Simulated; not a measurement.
# Cr4Al4RuNi3, r2SCAN: a self-consistent calculation at fixed positions

Program: an electronic-structure code (development build), plane waves with its own PAW datasets. The cell is a crystal's, with a point defect. It was generated, and needn't be a real material.

## Input

Lengths are in Å, energies in eV and positions fractional. Keys for the starting density, mixing and convergence are left out.

```yaml
crystal:
  lattice:
    - [6.410899, -0.049201, 0.243233]
    - [-0.029455, 3.792417, 0.048856]
    - [0.263468, 0.088398, 6.651879]
  atoms:
    - { symbol: Cr, position: [0.790767, 0.258302, 0.386573] }
    - { symbol: Cr, position: [0.70537, 0.75347, 0.880727] }
    - { symbol: Cr, position: [0.302063, 0.262993, 0.11983] }
    - { symbol: Cr, position: [0.204487, 0.750495, 0.612954] }
    - { symbol: Al, position: [0.137078, 0.255635, 0.443088] }
    - { symbol: Al, position: [0.350204, 0.75906, 0.940095] }
    - { symbol: Al, position: [0.640034, 0.238958, 0.062565] }
    - { symbol: Al, position: [0.844672, 0.747956, 0.5624] }
    - { symbol: Ru, position: [0.481844, 0.744872, 0.323417] }
    - { symbol: Ni, position: [0.012078, 0.251361, 0.82928] }
    - { symbol: Ni, position: [0.968506, 0.754384, 0.174011] }
    - { symbol: Ni, position: [0.526947, 0.260305, 0.687687] }
kpoints:
  mp_grid: { grid: [3, 5, 3], shift: [0.0, 0.5, 0.0] }
magnetization:
  spin_polarized: false
scf:
  occupations: { method: methfessel_paxton, width: 0.0146 }
  lower_state_search: "off"
hamiltonian:
  pseudopotentials: { kind: paw }
  xc: r2scan
basis:
  ecutwfc: 500
```

## Result

- Free energy: -39106.6363 eV per cell, -3258.8864 eV per atom (its zero depends on the PAW datasets)
- Energy extrapolated to zero smearing: -39106.6364 eV per cell
- Valence electrons: 138
- k-points at the start of the run: 23
- Spin: not polarised

Electrons near each atom are the smooth valence density's integral over a sphere (radii in Å: Cr 1.40, Al 1.40, Ru 1.40, Ni 1.38). The spheres may overlap, only waves up to 11 Å⁻¹ are summed, and the values aren't ionic charges.

| Atom | Electrons |
|---|---|
| Cr 1 | 13.80 |
| Cr 2 | 13.83 |
| Cr 3 | 13.88 |
| Cr 4 | 13.73 |
| Al 5 | 2.88 |
| Al 6 | 2.86 |
| Al 7 | 2.97 |
| Al 8 | 2.89 |
| Ru 9 | 15.09 |
| Ni 10 | 17.48 |
| Ni 11 | 17.50 |
| Ni 12 | 17.57 |

Long-wave Fourier components of the smooth valence density, as its integral over the cell times exp(-iG·r), in electrons:

| h k l | d, Å | Re | Im |
|---|---|---|---|
| 0 0 1 | 6.635 | 2.32 | 2.61 |
| 1 0 0 | 6.396 | 1.73 | 3.60 |
| 1 0 1 | 4.795 | 12.4 | -1.89 |
| 1 0 -1 | 4.436 | 13.4 | 2.91 |
| 0 1 0 | 3.791 | -2.17 | -3.43 |
| 0 1 1 | 3.331 | 20.5 | 0.58 |
| 0 0 2 | 3.318 | -25.8 | -1.41 |
| 1 -1 0 | 3.286 | 1.63 | -3.64 |
| 0 1 -1 | 3.254 | -19.1 | 0.48 |
| 1 1 0 | 3.237 | 1.36 | 4.56 |
| 2 0 0 | 3.198 | 16.5 | 1.14 |
| 1 0 2 | 3.043 | -28.7 | 0.56 |
| 1 1 1 | 2.984 | -24.7 | 2.50 |
| 2 0 1 | 2.973 | 29.6 | 7.06 |

This state isn't known to be the ground state.
